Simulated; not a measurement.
# ZnCl2Cu4Sb4, PBEsol: a self-consistent calculation at fixed positions

Program: an electronic-structure code (development build), plane waves with its own PAW datasets. The cell is a stack of two films. It was generated, and needn't be a real material.

## Input

Lengths are in Å, energies in eV and positions fractional. Keys for the starting density, mixing and convergence are left out.

```yaml
crystal:
  lattice:
    - [3.607328, 0.002575, 0.003561]
    - [-0.936953, 3.361785, 0.011412]
    - [0.020185, 0.075194, 20.392179]
  atoms:
    - { symbol: Zn, position: [0.333333, 0.691991, 0.039169] }
    - { symbol: Cl, position: [0.284128, 0.690826, 0.259933] }
    - { symbol: Cl, position: [0.967368, 0.004431, 0.107063] }
    - { symbol: Cu, position: [0.889087, 0.327947, 0.447263] }
    - { symbol: Cu, position: [0.869157, 0.327055, 0.61584] }
    - { symbol: Cu, position: [0.855121, 0.314069, 0.785725] }
    - { symbol: Cu, position: [0.87151, 0.332939, 0.951732] }
    - { symbol: Sb, position: [0.356413, 0.82174, 0.363086] }
    - { symbol: Sb, position: [0.372385, 0.85334, 0.531254] }
    - { symbol: Sb, position: [0.359841, 0.843378, 0.69688] }
    - { symbol: Sb, position: [0.374828, 0.82803, 0.862398] }
kpoints:
  mp_grid: { grid: [5, 5, 1], shift: [0.5, 0.5, 0.5] }
magnetization:
  spin_polarized: false
scf:
  occupations: { method: fermi_dirac }
  lower_state_search: "off"
hamiltonian:
  pseudopotentials: { kind: paw }
  xc: pbesol
basis:
  ecutwfc: 420
```

## Result

- Free energy: -57388.0651 eV per cell, -5217.0968 eV per atom (its zero depends on the PAW datasets)
- Energy extrapolated to zero smearing: -57387.9992 eV per cell
- Valence electrons: 162
- k-points at the start of the run: 13
- Spin: not polarised

Electrons near each atom are the smooth valence density's integral over a sphere (radii in Å: Zn 1.40, Cl 1.28, Cu 1.40, Sb 1.40). The spheres may overlap, only waves up to 11 Å⁻¹ are summed, and the values aren't ionic charges.

| Atom | Electrons |
|---|---|
| Zn 1 | 11.00 |
| Cl 2 | 6.31 |
| Cl 3 | 6.15 |
| Cu 4 | 18.37 |
| Cu 5 | 18.38 |
| Cu 6 | 18.41 |
| Cu 7 | 18.22 |
| Sb 8 | 13.20 |
| Sb 9 | 13.01 |
| Sb 10 | 12.99 |
| Sb 11 | 13.00 |

Long-wave Fourier components of the smooth valence density, as its integral over the cell times exp(-iG·r), in electrons:

| h k l | d, Å | Re | Im |
|---|---|---|---|
| 0 0 1 | 20.392 | -12.6 | 33.3 |
| 0 0 2 | 10.196 | 17.9 | 14.3 |
| 0 0 3 | 6.797 | 6.97 | -7.01 |
| 0 0 4 | 5.098 | -1.36 | -0.99 |
| 0 0 5 | 4.078 | 11.8 | -5.38 |
| 1 0 0 | 3.476 | 15.1 | 4.17 |
| 1 0 1 | 3.428 | -16.4 | 5.82 |
| 1 0 -1 | 3.424 | 17.1 | -8.22 |
| 0 0 6 | 3.399 | -7.66 | 18.8 |
| 0 1 0 | 3.362 | -8.56 | -9.47 |
| 0 1 1 | 3.321 | 15.2 | 0.21 |
| 0 1 -1 | 3.314 | -22.4 | 8.82 |
| 1 0 2 | 3.294 | 7.17 | 4.87 |
| 1 0 -2 | 3.286 | 10.8 | 6.97 |

This state isn't known to be the ground state.
